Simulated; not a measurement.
# In3Si2Cs2, r2SCAN: a self-consistent calculation at fixed positions

Program: an electronic-structure code (development build), plane waves with its own PAW datasets. The cell is a known structure type with other elements put in, then strained and with its atoms displaced. It was generated, and needn't be a real material.

## Input

Lengths are in Å, energies in eV and positions fractional. Keys for the starting density, mixing and convergence are left out.

```yaml
crystal:
  lattice:
    - [-1.8e-05, 4.690381, -0.000209]
    - [5.912763, -2.345213, 0.000309]
    - [1.477749, 0.00033, -7.527364]
  atoms:
    - { symbol: In, position: [0.99698, 0.98843, 0.987655] }
    - { symbol: In, position: [0.313738, 0.578945, 0.8662] }
    - { symbol: In, position: [0.673432, 0.371299, 0.122184] }
    - { symbol: Si, position: [0.079268, 0.208991, 0.342889] }
    - { symbol: Si, position: [0.863611, 0.797734, 0.6338] }
    - { symbol: Cs, position: [0.622646, 0.242545, 0.668488] }
    - { symbol: Cs, position: [0.391379, 0.784892, 0.318588] }
kpoints:
  mp_grid: { grid: [4, 3, 3], shift: [0.5, 0.5, 0.5] }
magnetization:
  spin_polarized: false
scf:
  occupations: { method: cold, width: 0.0408 }
  lower_state_search: "off"
hamiltonian:
  pseudopotentials: { kind: paw }
  xc: r2scan
basis:
  ecutwfc: 500
```

## Result

- Free energy: -29482.5316 eV per cell, -4211.7902 eV per atom (its zero depends on the PAW datasets)
- Energy extrapolated to zero smearing: -29482.5319 eV per cell
- Valence electrons: 65
- k-points at the start of the run: 18
- Spin: not polarised

Electrons near each atom are the smooth valence density's integral over a sphere (radii in Å: In 1.40, Si 1.40, Cs 1.40). The spheres may overlap, only waves up to 11 Å⁻¹ are summed, and the values aren't ionic charges.

| Atom | Electrons |
|---|---|
| In 1 | 11.36 |
| In 2 | 11.37 |
| In 3 | 11.39 |
| Si 4 | 2.93 |
| Si 5 | 2.93 |
| Cs 6 | 6.76 |
| Cs 7 | 6.76 |

Long-wave Fourier components of the smooth valence density, as its integral over the cell times exp(-iG·r), in electrons:

| h k l | d, Å | Re | Im |
|---|---|---|---|
| 0 0 1 | 7.527 | 17.3 | 0.94 |
| 0 1 0 | 5.802 | -2.97 | -2.10 |
| 0 1 1 | 5.094 | -5.14 | -3.11 |
| 1 -1 0 | 4.349 | 1.45 | 0.32 |
| 1 0 0 | 4.348 | -2.81 | 0.80 |
| 0 1 -1 | 4.219 | 0.65 | 0.62 |
| 1 0 1 | 3.889 | 9.81 | 0.49 |
| 1 -1 -1 | 3.889 | 13.5 | -3.20 |
| 0 0 2 | 3.764 | 2.20 | 0.78 |
| 1 -1 1 | 3.653 | 1.49 | 1.97 |
| 1 0 -1 | 3.653 | -0.05 | -1.22 |
| 0 1 2 | 3.478 | -5.48 | 0.02 |
| 1 -2 0 | 2.984 | 21.0 | -3.72 |
| 1 1 0 | 2.984 | 23.1 | 2.76 |

This state isn't known to be the ground state.
